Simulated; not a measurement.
# CaO, r2SCAN: a self-consistent calculation at fixed positions

Program: an electronic-structure code (development build), plane waves with its own PAW datasets. The cell matches entry 9006706 of the Crystallography Open Database, at 0.991 times its volume per atom.

## Input

Lengths are in Å, energies in eV and positions fractional. Keys for the starting density, mixing and convergence are left out.

```yaml
crystal:
  lattice:
    - [0.0, 2.44376263, 2.44376263]
    - [2.44376263, 0.0, 2.44376263]
    - [2.44376263, 2.44376263, 0.0]
  atoms:
    - { symbol: Ca, position: [0.0, 0.0, 0.0] }
    - { symbol: O, position: [0.5, 0.5, 0.5] }
kpoints:
  mp_grid: { grid: [6, 6, 6], shift: [0.0, 0.0, 0.0] }
magnetization:
  spin_polarized: false
scf:
  occupations: { method: cold, width: 0.1746 }
  lower_state_search: "off"
hamiltonian:
  pseudopotentials: { kind: paw }
  xc: r2scan
basis:
  ecutwfc: 500
```

## Result

- Free energy: -2394.0624 eV per cell, -1197.0312 eV per atom (its zero depends on the PAW datasets)
- Energy extrapolated to zero smearing: -2394.0624 eV per cell
- Valence electrons: 16
- k-points at the start of the run: 16
- Spin: not polarised

Electrons near each atom are the smooth valence density's integral over a sphere (radii in Å: Ca 1.40, O 0.95). The spheres may overlap, only waves up to 11 Å⁻¹ are summed, and the values aren't ionic charges.

| Atom | Electrons |
|---|---|
| Ca 1 | 8.56 |
| O 2 | 5.67 |

Long-wave Fourier components of the smooth valence density, as its integral over the cell times exp(-iG·r), in electrons:

| h k l | d, Å | Re | Im |
|---|---|---|---|
| 0 0 1 | 2.822 | 0.94 | 0.00 |
| 0 1 0 | 2.822 | 0.94 | 0.00 |
| 1 0 0 | 2.822 | 0.94 | 0.00 |
| 1 1 1 | 2.822 | 0.94 | 0.00 |
| 0 1 1 | 2.444 | 8.57 | 0.00 |
| 1 0 1 | 2.444 | 8.57 | 0.00 |
| 1 1 0 | 2.444 | 8.57 | 0.00 |
| 0 1 -1 | 1.728 | 5.09 | 0.00 |
| 1 0 -1 | 1.728 | 5.09 | 0.00 |
| 1 1 2 | 1.728 | 5.09 | 0.00 |
| 1 2 1 | 1.728 | 5.09 | 0.00 |
| 1 -1 0 | 1.728 | 5.09 | 0.00 |
| 2 1 1 | 1.728 | 5.09 | 0.00 |
| 0 1 2 | 1.474 | 0.24 | 0.00 |

This state isn't known to be the ground state.
